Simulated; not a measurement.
# PbCs2Cl6, a composed functional: a self-consistent calculation at fixed positions

Program: an electronic-structure code (development build), plane waves with its own PAW datasets. The cell matches entry 1010180 of the Crystallography Open Database, at 1.004 times its volume per atom.

## Input

Lengths are in Å, energies in eV and positions fractional. Keys for the starting density, mixing and convergence are left out.

```yaml
crystal:
  lattice:
    - [0.0, 5.21458149, 5.21458149]
    - [5.21458149, 0.0, 5.21458149]
    - [5.21458149, 5.21458149, 0.0]
  atoms:
    - { symbol: Pb, position: [0.0, 0.0, 0.0] }
    - { symbol: Cs, position: [0.25, 0.25, 0.25] }
    - { symbol: Cs, position: [0.75, 0.75, 0.75] }
    - { symbol: Cl, position: [0.76, 0.24, 0.24] }
    - { symbol: Cl, position: [0.24, 0.76, 0.24] }
    - { symbol: Cl, position: [0.24, 0.76, 0.76] }
    - { symbol: Cl, position: [0.76, 0.24, 0.76] }
    - { symbol: Cl, position: [0.24, 0.24, 0.76] }
    - { symbol: Cl, position: [0.76, 0.76, 0.24] }
kpoints:
  mp_grid: { grid: [3, 3, 3], shift: [0.0, 0.0, 0.0] }
magnetization:
  spin_polarized: false
scf:
  occupations: { method: fermi_dirac, width: 0.0179 }
  lower_state_search: "off"
hamiltonian:
  pseudopotentials: { kind: paw }
  xc: { exchange: { pbe: 0.13, rpw86: 0.87 }, correlation: pbe }
basis:
  ecutwfc: 420
```

## Result

- Free energy: -29986.4603 eV per cell, -3331.8289 eV per atom (its zero depends on the PAW datasets)
- Energy extrapolated to zero smearing: -29986.4603 eV per cell
- Valence electrons: 74
- k-points at the start of the run: 4
- Spin: not polarised

Electrons near each atom are the smooth valence density's integral over a sphere (radii in Å: Pb 1.40, Cs 1.40, Cl 1.28). The spheres may overlap, only waves up to 11 Å⁻¹ are summed, and the values aren't ionic charges.

| Atom | Electrons |
|---|---|
| Pb 1 | 12.04 |
| Cs 2 | 6.66 |
| Cs 3 | 6.66 |
| Cl 4 | 6.20 |
| Cl 5 | 6.20 |
| Cl 6 | 6.20 |
| Cl 7 | 6.20 |
| Cl 8 | 6.20 |
| Cl 9 | 6.20 |

Long-wave Fourier components of the smooth valence density, as its integral over the cell times exp(-iG·r), in electrons:

| h k l | d, Å | Re | Im |
|---|---|---|---|
| 0 0 1 | 6.021 | 13.7 | 0.00 |
| 0 1 0 | 6.021 | 13.7 | 0.00 |
| 1 0 0 | 6.021 | 13.7 | 0.00 |
| 1 1 1 | 6.021 | 13.7 | 0.00 |
| 0 1 1 | 5.215 | 10.2 | 0.00 |
| 1 0 1 | 5.215 | 10.2 | 0.00 |
| 1 1 0 | 5.215 | 10.2 | 0.00 |
| 0 1 -1 | 3.687 | 8.34 | 0.00 |
| 1 0 -1 | 3.687 | 8.34 | 0.00 |
| 1 1 2 | 3.687 | 8.34 | 0.00 |
| 1 2 1 | 3.687 | 8.34 | 0.00 |
| 1 -1 0 | 3.687 | 8.34 | 0.00 |
| 2 1 1 | 3.687 | 8.34 | 0.00 |
| 0 1 2 | 3.144 | 7.25 | 0.00 |

This state isn't known to be the ground state.
